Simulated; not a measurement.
# LiSbCl6, a composed functional: a self-consistent calculation at fixed positions

Program: an electronic-structure code (development build), plane waves with its own PAW datasets. The cell is a known structure type with other elements put in, at an estimated volume. It was generated, and needn't be a real material.

## Input

Lengths are in Å, energies in eV and positions fractional. Keys for the starting density, mixing and convergence are left out.

```yaml
crystal:
  lattice:
    - [6.393505, 0.0, 0.0]
    - [-3.196752, 5.53694, 0.0]
    - [0.0, -3.691289, 5.754685]
  atoms:
    - { symbol: Li, position: [0.5, 0.0, 0.5] }
    - { symbol: Sb, position: [0.0, 0.0, 0.0] }
    - { symbol: Cl, position: [0.399, 0.214, 0.24] }
    - { symbol: Cl, position: [0.026, 0.425, 0.24] }
    - { symbol: Cl, position: [0.815, 0.841, 0.24] }
    - { symbol: Cl, position: [0.601, 0.786, 0.76] }
    - { symbol: Cl, position: [0.974, 0.575, 0.76] }
    - { symbol: Cl, position: [0.185, 0.159, 0.76] }
kpoints:
  mp_grid: { grid: [4, 4, 3], shift: [0.0, 0.5, 0.0] }
magnetization:
  spin_polarized: false
scf:
  occupations: { method: cold, width: 0.0235 }
  lower_state_search: "off"
hamiltonian:
  pseudopotentials: { kind: paw }
  xc:
    exchange: { pbe: { weight: 1.0, kappa: 0.574, mu: 0.2054 } }
    correlation: lda
basis:
  ecutwfc: 420
```

## Result

- Free energy: -13291.2303 eV per cell, -1661.4038 eV per atom (its zero depends on the PAW datasets)
- Energy extrapolated to zero smearing: -13291.2303 eV per cell
- Valence electrons: 60
- k-points at the start of the run: 24
- Spin: not polarised

Electrons near each atom are the smooth valence density's integral over a sphere (radii in Å: Li 1.40, Sb 1.40, Cl 1.28). The spheres may overlap, only waves up to 11 Å⁻¹ are summed, and the values aren't ionic charges.

| Atom | Electrons |
|---|---|
| Li 1 | 2.19 |
| Sb 2 | 13.37 |
| Cl 3 | 6.26 |
| Cl 4 | 6.26 |
| Cl 5 | 6.26 |
| Cl 6 | 6.26 |
| Cl 7 | 6.26 |
| Cl 8 | 6.26 |

Long-wave Fourier components of the smooth valence density, as its integral over the cell times exp(-iG·r), in electrons:

| h k l | d, Å | Re | Im |
|---|---|---|---|
| 0 0 1 | 5.755 | 12.4 | 0.00 |
| 0 1 -1 | 5.272 | 16.2 | 0.00 |
| 1 0 0 | 5.272 | 16.2 | 0.00 |
| 1 -1 0 | 5.272 | 16.2 | 0.00 |
| 0 1 0 | 4.661 | 12.1 | 0.00 |
| 1 0 -1 | 4.661 | 12.1 | 0.00 |
| 1 -1 1 | 4.661 | 12.1 | 0.00 |
| 1 -1 -1 | 3.404 | 12.8 | 0.00 |
| 1 0 1 | 3.404 | 12.8 | 0.00 |
| 0 1 -2 | 3.404 | 12.8 | 0.00 |
| 1 1 -1 | 3.197 | 0.85 | 0.00 |
| 1 -2 1 | 3.197 | 0.85 | 0.00 |
| 2 -1 0 | 3.197 | 0.85 | 0.00 |
| 0 1 1 | 2.930 | 2.59 | 0.00 |

This state isn't known to be the ground state.
